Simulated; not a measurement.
# CaTe2Ge2, a composed functional: a self-consistent calculation at fixed positions

Program: an electronic-structure code (development build), plane waves with its own PAW datasets. The cell is a known structure type with other elements put in, at an estimated volume. It was generated, and needn't be a real material.

## Input

Lengths are in Å, energies in eV and positions fractional. Keys for the starting density, mixing and convergence are left out.

```yaml
crystal:
  lattice:
    - [0.0, 4.826903, 0.0]
    - [4.826903, 0.0, 0.0]
    - [2.413451, 2.413451, -5.573275]
  atoms:
    - { symbol: Ca, position: [0.0, 0.0, 0.0] }
    - { symbol: Te, position: [0.75, 0.25, 0.5] }
    - { symbol: Te, position: [0.25, 0.75, 0.5] }
    - { symbol: Ge, position: [0.379, 0.379, 0.242] }
    - { symbol: Ge, position: [0.621, 0.621, 0.758] }
kpoints:
  mp_grid: { grid: [4, 4, 3], shift: [0.0, 0.0, 0.0] }
magnetization:
  spin_polarized: false
scf:
  occupations: { method: fermi_dirac }
  lower_state_search: "off"
hamiltonian:
  pseudopotentials: { kind: paw }
  xc: { exchange: rpbe, correlation: pbe }
basis:
  ecutwfc: 420
```

## Result

- Free energy: -24399.7429 eV per cell, -4879.9486 eV per atom (its zero depends on the PAW datasets)
- Energy extrapolated to zero smearing: -24399.6883 eV per cell
- Valence electrons: 70
- k-points at the start of the run: 17
- Spin: not polarised

Electrons near each atom are the smooth valence density's integral over a sphere (radii in Å: Ca 1.40, Te 1.40, Ge 1.40). The spheres may overlap, only waves up to 11 Å⁻¹ are summed, and the values aren't ionic charges.

| Atom | Electrons |
|---|---|
| Ca 1 | 8.29 |
| Te 2 | 14.12 |
| Te 3 | 14.12 |
| Ge 4 | 12.88 |
| Ge 5 | 12.88 |

Long-wave Fourier components of the smooth valence density, as its integral over the cell times exp(-iG·r), in electrons:

| h k l | d, Å | Re | Im |
|---|---|---|---|
| 0 0 1 | 5.573 | -17.6 | 0.00 |
| 0 1 0 | 4.429 | -9.55 | 0.00 |
| 0 1 1 | 4.429 | -9.55 | 0.00 |
| 1 0 0 | 4.429 | -9.55 | 0.00 |
| 1 0 1 | 4.429 | -9.55 | 0.00 |
| 1 1 1 | 3.413 | 5.97 | 0.00 |
| 1 -1 0 | 3.413 | 5.93 | 0.00 |
| 0 1 2 | 2.944 | 17.8 | 0.00 |
| 0 1 -1 | 2.944 | 17.8 | 0.00 |
| 1 0 2 | 2.944 | 17.8 | 0.00 |
| 1 0 -1 | 2.944 | 17.8 | 0.00 |
| 1 1 0 | 2.911 | 24.6 | 0.00 |
| 1 1 2 | 2.911 | 24.6 | 0.00 |
| 1 -1 1 | 2.911 | 24.6 | 0.00 |

This state isn't known to be the ground state.
